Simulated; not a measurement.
# O12Cd2Ge2Pb2TeMg, a composed functional: a self-consistent calculation at fixed positions

Program: an electronic-structure code (development build), plane waves with its own PAW datasets. The cell is a stack of two films. It was generated, and needn't be a real material.

## Input

Lengths are in Å, energies in eV and positions fractional. Keys for the starting density, mixing and convergence are left out.

```yaml
crystal:
  lattice:
    - [5.332004, -0.092728, 0.014373]
    - [-2.57901, -4.908439, -0.010027]
    - [0.026592, 0.005602, 9.700531]
  atoms:
    - { symbol: O, position: [0.837014, 0.437093, 0.352747] }
    - { symbol: O, position: [0.270139, 0.496204, 0.183171] }
    - { symbol: O, position: [0.92326, 0.596754, 0.053499] }
    - { symbol: O, position: [0.725441, 0.982319, 0.387631] }
    - { symbol: O, position: [0.878766, 0.128296, 0.130386] }
    - { symbol: O, position: [0.212036, 0.969865, 0.294346] }
    - { symbol: Cd, position: [0.388788, 0.932675, 0.115199] }
    - { symbol: Cd, position: [0.764726, 0.6734, 0.223691] }
    - { symbol: Ge, position: [0.090214, 0.313741, 0.019135] }
    - { symbol: Ge, position: [0.053244, 0.252098, 0.318495] }
    - { symbol: O, position: [0.09707, 0.157059, 0.87527] }
    - { symbol: O, position: [0.429701, 0.363881, 0.643619] }
    - { symbol: O, position: [0.444259, 0.813491, 0.670132] }
    - { symbol: O, position: [0.076848, 0.648261, 0.889726] }
    - { symbol: O, position: [0.598913, 0.155755, 0.883787] }
    - { symbol: O, position: [0.947289, 0.82662, 0.64566] }
    - { symbol: Pb, position: [0.585151, 0.653698, 0.892662] }
    - { symbol: Pb, position: [0.920232, 0.324651, 0.647388] }
    - { symbol: Te, position: [0.598026, 0.640171, 0.531836] }
    - { symbol: Mg, position: [0.290134, 0.998634, 0.764292] }
kpoints:
  mp_grid: { grid: [4, 4, 2], shift: [0.0, 0.5, 0.5] }
magnetization:
  spin_polarized: false
scf:
  occupations: { method: fermi_dirac, width: 0.0202 }
  lower_state_search: "off"
hamiltonian:
  pseudopotentials: { kind: paw }
  xc:
    exchange: { pbe: { weight: 1.0, kappa: 0.52, mu: 0.1704 } }
    correlation: pbe
basis:
  ecutwfc: 420
```

## Result

- Free energy: -64157.4139 eV per cell, -3207.8707 eV per atom (its zero depends on the PAW datasets)
- Energy extrapolated to zero smearing: -64157.4138 eV per cell
- Valence electrons: 194
- k-points at the start of the run: 16
- Spin: not polarised

Electrons near each atom are the smooth valence density's integral over a sphere (radii in Å: O 0.95, Cd 1.40, Ge 1.40, Pb 1.40, Te 1.40, Mg 1.40). The spheres may overlap, only waves up to 11 Å⁻¹ are summed, and the values aren't ionic charges.

| Atom | Electrons |
|---|---|
| O 1 | 5.63 |
| O 2 | 5.71 |
| O 3 | 5.59 |
| O 4 | 5.62 |
| O 5 | 5.96 |
| O 6 | 5.55 |
| Cd 7 | 18.81 |
| Cd 8 | 19.11 |
| Ge 9 | 15.34 |
| Ge 10 | 13.89 |
| O 11 | 5.80 |
| O 12 | 5.83 |
| O 13 | 5.69 |
| O 14 | 5.47 |
| O 15 | 5.55 |
| O 16 | 5.63 |
| Pb 17 | 11.85 |
| Pb 18 | 11.78 |
| Te 19 | 14.77 |
| Mg 20 | 10.48 |

Long-wave Fourier components of the smooth valence density, as its integral over the cell times exp(-iG·r), in electrons:

| h k l | d, Å | Re | Im |
|---|---|---|---|
| 0 0 1 | 9.700 | 18.9 | -13.7 |
| 0 1 0 | 4.952 | -3.62 | 7.89 |
| 0 0 2 | 4.850 | -16.6 | -17.3 |
| 1 0 0 | 4.763 | 8.41 | 5.91 |
| 1 -1 0 | 4.626 | 8.12 | 12.4 |
| 0 1 -1 | 4.413 | 3.71 | -0.67 |
| 0 1 1 | 4.409 | 11.0 | -0.90 |
| 1 0 1 | 4.283 | 13.1 | -32.7 |
| 1 0 -1 | 4.268 | -4.59 | -4.79 |
| 1 -1 1 | 4.184 | -9.97 | -4.37 |
| 1 -1 -1 | 4.167 | -19.9 | 1.74 |
| 0 1 -2 | 3.467 | -24.7 | -3.61 |
| 0 1 2 | 3.463 | 0.04 | -2.98 |
| 1 0 2 | 3.406 | -10.6 | 12.4 |

This state isn't known to be the ground state.
